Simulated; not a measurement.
# As2Eu2Pd2, r2SCAN: a self-consistent calculation at fixed positions

Program: an electronic-structure code (development build), plane waves with its own PAW datasets. The cell is a known structure type with other elements put in, at an estimated volume. It was generated, and needn't be a real material.

## Input

Lengths are in Å, energies in eV and positions fractional. Keys for the starting density, mixing and convergence are left out.

```yaml
crystal:
  lattice:
    - [4.311094, 0.0, 0.0]
    - [-2.155547, 3.733519, 0.0]
    - [0.0, 0.0, 8.25435]
  atoms:
    - { symbol: As, position: [0.3333, 0.6667, 0.25] }
    - { symbol: As, position: [0.6666, 0.3333, 0.75] }
    - { symbol: Eu, position: [0.0, 0.0, 0.0] }
    - { symbol: Eu, position: [0.0, 0.0, 0.5] }
    - { symbol: Pd, position: [0.3333, 0.6667, 0.75] }
    - { symbol: Pd, position: [0.6666, 0.3333, 0.25] }
kpoints:
  mp_grid: { grid: [5, 5, 2], shift: [0.0, 0.0, 0.0] }
magnetization:
  spin_polarized: false
scf:
  occupations: { method: fermi_dirac, width: 0.0226 }
  lower_state_search: standard
hamiltonian:
  pseudopotentials: { kind: paw }
  xc: r2scan
basis:
  ecutwfc: 500
```

## Result

- Free energy: -41253.6578 eV per cell, -6875.6096 eV per atom (its zero depends on the PAW datasets)
- Energy extrapolated to zero smearing: -41253.6497 eV per cell
- Valence electrons: 100
- k-points at the start of the run: 26 (the crystal's symmetry wasn't imposed)
- Spin: not polarised

Electrons near each atom are the smooth valence density's integral over a sphere (radii in Å: As 1.40, Eu 1.40, Pd 1.40). The spheres may overlap, only waves up to 11 Å⁻¹ are summed, and the values aren't ionic charges.

| Atom | Electrons |
|---|---|
| As 1 | 14.31 |
| As 2 | 14.31 |
| Eu 3 | 14.62 |
| Eu 4 | 14.62 |
| Pd 5 | 17.49 |
| Pd 6 | 17.49 |

Long-wave Fourier components of the smooth valence density, as its integral over the cell times exp(-iG·r), in electrons:

| h k l | d, Å | Re | Im |
|---|---|---|---|
| 0 0 2 | 4.127 | -28.2 | 0.00 |
| 0 1 0 | 3.733 | -2.33 | 0.00 |
| 1 0 0 | 3.733 | -2.34 | -0.01 |
| 1 -1 0 | 3.733 | -2.34 | -0.01 |
| 0 1 1 | 3.402 | -3.26 | 0.00 |
| 0 1 -1 | 3.402 | 3.26 | 0.00 |
| 1 0 1 | 3.402 | 3.25 | 0.00 |
| 1 0 -1 | 3.402 | -3.25 | 0.00 |
| 1 -1 1 | 3.402 | -3.25 | 0.00 |
| 1 -1 -1 | 3.402 | 3.25 | 0.00 |
| 0 1 2 | 2.769 | 38.2 | 0.00 |
| 0 1 -2 | 2.769 | 38.2 | 0.00 |
| 1 0 2 | 2.769 | 38.2 | 0.01 |
| 1 0 -2 | 2.769 | 38.2 | 0.01 |

This state isn't known to be the ground state.
